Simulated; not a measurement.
# Hg4Tl4Si4, revPBE: a self-consistent calculation at fixed positions

Program: an electronic-structure code (development build), plane waves with its own PAW datasets. The cell is a known structure type with other elements put in, at an estimated volume. It was generated, and needn't be a real material.

## Input

Lengths are in Å, energies in eV and positions fractional. Keys for the starting density, mixing and convergence are left out.

```yaml
crystal:
  lattice:
    - [7.799343, 0.0, 0.0]
    - [0.0, 4.659385, 0.0]
    - [0.0, 0.0, 8.120778]
  atoms:
    - { symbol: Hg, position: [0.8427, 0.75, 0.4136] }
    - { symbol: Hg, position: [0.6573, 0.25, 0.9136] }
    - { symbol: Hg, position: [0.3427, 0.75, 0.0864] }
    - { symbol: Hg, position: [0.1573, 0.25, 0.5864] }
    - { symbol: Tl, position: [0.4952, 0.75, 0.6724] }
    - { symbol: Tl, position: [0.0048, 0.25, 0.1724] }
    - { symbol: Tl, position: [0.9952, 0.75, 0.8276] }
    - { symbol: Tl, position: [0.5048, 0.25, 0.3276] }
    - { symbol: Si, position: [0.6963, 0.75, 0.0987] }
    - { symbol: Si, position: [0.8037, 0.25, 0.5987] }
    - { symbol: Si, position: [0.1963, 0.75, 0.4013] }
    - { symbol: Si, position: [0.3037, 0.25, 0.9013] }
kpoints:
  mp_grid: { grid: [3, 4, 3], shift: [0.5, 0.0, 0.5] }
magnetization:
  spin_polarized: false
scf:
  occupations: { method: cold, width: 0.0417 }
  lower_state_search: "off"
hamiltonian:
  pseudopotentials: { kind: paw }
  xc: revpbe
basis:
  ecutwfc: 420
```

## Result

- Free energy: -103662.3318 eV per cell, -8638.5277 eV per atom (its zero depends on the PAW datasets)
- Energy extrapolated to zero smearing: -103662.3307 eV per cell
- Valence electrons: 148
- k-points at the start of the run: 12
- Spin: not polarised

Electrons near each atom are the smooth valence density's integral over a sphere (radii in Å: Hg 1.40, Tl 1.40, Si 1.40). The spheres may overlap, only waves up to 11 Å⁻¹ are summed, and the values aren't ionic charges.

| Atom | Electrons |
|---|---|
| Hg 1 | 18.62 |
| Hg 2 | 18.62 |
| Hg 3 | 18.62 |
| Hg 4 | 18.62 |
| Tl 5 | 11.21 |
| Tl 6 | 11.21 |
| Tl 7 | 11.21 |
| Tl 8 | 11.21 |
| Si 9 | 2.96 |
| Si 10 | 2.96 |
| Si 11 | 2.96 |
| Si 12 | 2.96 |

Long-wave Fourier components of the smooth valence density, as its integral over the cell times exp(-iG·r), in electrons:

| h k l | d, Å | Re | Im |
|---|---|---|---|
| 1 0 1 | 5.625 | -15.7 | 0.00 |
| 1 0 -1 | 5.625 | -15.7 | 0.00 |
| 0 0 2 | 4.060 | 10.9 | 0.00 |
| 0 1 1 | 4.041 | 4.41 | 0.00 |
| 0 1 -1 | 4.041 | -4.41 | 0.00 |
| 2 0 0 | 3.900 | 5.41 | 0.00 |
| 1 0 2 | 3.602 | -37.3 | 0.00 |
| 1 0 -2 | 3.602 | 37.3 | 0.00 |
| 1 1 1 | 3.588 | 35.4 | 0.00 |
| 1 1 -1 | 3.588 | 35.4 | 0.00 |
| 1 -1 1 | 3.588 | -35.4 | 0.00 |
| 1 -1 -1 | 3.588 | -35.4 | 0.00 |
| 2 0 1 | 3.515 | 22.7 | 0.00 |
| 2 0 -1 | 3.515 | -22.7 | 0.00 |

This state isn't known to be the ground state.
